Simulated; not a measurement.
# La2O2I2, PBE: a self-consistent calculation at fixed positions

Program: an electronic-structure code (development build), plane waves with its own PAW datasets. The cell matches entry 9009171 of the Crystallography Open Database, at 1.005 times its volume per atom.

## Input

Lengths are in Å, energies in eV and positions fractional. Keys for the starting density, mixing and convergence are left out.

```yaml
crystal:
  lattice:
    - [4.150647, 0.0, 0.0]
    - [0.0, 4.150647, 0.0]
    - [0.0, 0.0, 9.140639]
  atoms:
    - { symbol: La, position: [0.0, 0.5, 0.135] }
    - { symbol: La, position: [0.5, 0.0, 0.865] }
    - { symbol: O, position: [0.0, 0.0, 0.0] }
    - { symbol: O, position: [0.5, 0.5, 0.0] }
    - { symbol: I, position: [0.0, 0.5, 0.66] }
    - { symbol: I, position: [0.5, 0.0, 0.34] }
kpoints:
  mp_grid: { grid: [4, 4, 2], shift: [0.5, 0.5, 0.5] }
magnetization:
  spin_polarized: false
scf:
  occupations: { method: fermi_dirac }
  lower_state_search: "off"
hamiltonian:
  pseudopotentials: { kind: paw }
  xc: pbe
basis:
  ecutwfc: 420
```

## Result

- Free energy: -28672.6245 eV per cell, -4778.7707 eV per atom (its zero depends on the PAW datasets)
- Energy extrapolated to zero smearing: -28672.6245 eV per cell
- Valence electrons: 68
- k-points at the start of the run: 3
- Spin: not polarised

Electrons near each atom are the smooth valence density's integral over a sphere (radii in Å: La 1.40, O 0.95, I 1.40). The spheres may overlap, only waves up to 11 Å⁻¹ are summed, and the values aren't ionic charges.

| Atom | Electrons |
|---|---|
| La 1 | 8.22 |
| La 2 | 8.22 |
| O 3 | 5.68 |
| O 4 | 5.68 |
| I 5 | 15.14 |
| I 6 | 15.14 |

Long-wave Fourier components of the smooth valence density, as its integral over the cell times exp(-iG·r), in electrons:

| h k l | d, Å | Re | Im |
|---|---|---|---|
| 0 0 1 | 9.141 | 7.36 | 0.00 |
| 0 0 2 | 4.570 | -2.10 | 0.00 |
| 0 1 1 | 3.779 | 0.00 | -12.1 |
| 0 1 -1 | 3.779 | 0.00 | 12.1 |
| 1 0 1 | 3.779 | 0.00 | 12.1 |
| 1 0 -1 | 3.779 | 0.00 | -12.1 |
| 0 1 2 | 3.073 | 0.00 | 27.1 |
| 0 1 -2 | 3.073 | 0.00 | -27.1 |
| 1 0 2 | 3.073 | 0.00 | -27.1 |
| 1 0 -2 | 3.073 | 0.00 | 27.1 |
| 0 0 3 | 3.047 | 22.6 | 0.00 |
| 1 1 0 | 2.935 | -18.6 | 0.00 |
| 1 -1 0 | 2.935 | -18.6 | 0.00 |
| 1 1 1 | 2.794 | 14.1 | 0.00 |

This state isn't known to be the ground state.
